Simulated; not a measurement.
# ErRu12, a composed functional: a self-consistent calculation at fixed positions

Program: an electronic-structure code (development build), plane waves with its own PAW datasets. The cell is a known structure type with other elements put in, at an estimated volume. It was generated, and needn't be a real material.

## Input

Lengths are in Å, energies in eV and positions fractional. Keys for the starting density, mixing and convergence are left out.

```yaml
crystal:
  lattice:
    - [0.0, 0.0, 5.118419]
    - [4.359819, -4.359819, 2.55921]
    - [4.359819, 4.359819, -2.55921]
  atoms:
    - { symbol: Er, position: [0.0, 0.0, 0.0] }
    - { symbol: Ru, position: [0.5, 0.0, 0.5] }
    - { symbol: Ru, position: [0.5, 0.5, 0.0] }
    - { symbol: Ru, position: [0.0, 0.0, 0.5] }
    - { symbol: Ru, position: [0.0, 0.5, 0.0] }
    - { symbol: Ru, position: [0.5, 0.777, 0.777] }
    - { symbol: Ru, position: [0.277, 0.223, 0.777] }
    - { symbol: Ru, position: [0.5, 0.223, 0.223] }
    - { symbol: Ru, position: [0.723, 0.777, 0.223] }
    - { symbol: Ru, position: [0.0, 0.361, 0.361] }
    - { symbol: Ru, position: [0.361, 0.639, 0.361] }
    - { symbol: Ru, position: [0.0, 0.639, 0.639] }
    - { symbol: Ru, position: [0.639, 0.361, 0.639] }
kpoints:
  mp_grid: { grid: [4, 3, 3], shift: [0.0, 0.5, 0.5] }
magnetization:
  spin_polarized: false
scf:
  occupations: { method: cold, width: 0.0114 }
  lower_state_search: "off"
hamiltonian:
  pseudopotentials: { kind: paw }
  xc: { exchange: { pbe: 0.89, b88: 0.11 }, correlation: lda }
basis:
  ecutwfc: 420
```

## Result

- Free energy: -83318.0121 eV per cell, -6409.0779 eV per atom (its zero depends on the PAW datasets)
- Energy extrapolated to zero smearing: -83318.0123 eV per cell
- Valence electrons: 214
- k-points at the start of the run: 14
- Spin: not polarised

Electrons near each atom are the smooth valence density's integral over a sphere (radii in Å: Er 1.40, Ru 1.40). The spheres may overlap, only waves up to 11 Å⁻¹ are summed, and the values aren't ionic charges.

| Atom | Electrons |
|---|---|
| Er 1 | 20.05 |
| Ru 2 | 15.59 |
| Ru 3 | 15.59 |
| Ru 4 | 15.59 |
| Ru 5 | 15.59 |
| Ru 6 | 15.45 |
| Ru 7 | 15.45 |
| Ru 8 | 15.45 |
| Ru 9 | 15.45 |
| Ru 10 | 15.32 |
| Ru 11 | 15.32 |
| Ru 12 | 15.32 |
| Ru 13 | 15.32 |

Long-wave Fourier components of the smooth valence density, as its integral over the cell times exp(-iG·r), in electrons:

| h k l | d, Å | Re | Im |
|---|---|---|---|
| 0 0 1 | 6.166 | -7.02 | 0.00 |
| 0 1 0 | 6.166 | -7.02 | 0.00 |
| 1 0 0 | 4.414 | -2.57 | 0.00 |
| 1 0 -1 | 4.414 | -2.58 | 0.00 |
| 1 1 0 | 4.414 | -2.58 | 0.00 |
| 1 1 -1 | 4.414 | -2.58 | 0.00 |
| 0 1 1 | 4.360 | -10.1 | 0.00 |
| 0 1 -1 | 4.360 | -10.2 | 0.00 |
| 1 0 1 | 3.102 | 14.0 | 0.00 |
| 1 0 -2 | 3.102 | 14.0 | 0.00 |
| 1 1 1 | 3.102 | 14.0 | 0.00 |
| 1 2 0 | 3.102 | 14.0 | 0.00 |
| 1 -1 0 | 3.102 | 14.0 | 0.00 |
| 1 -1 -1 | 3.102 | 14.0 | 0.00 |

This state isn't known to be the ground state.
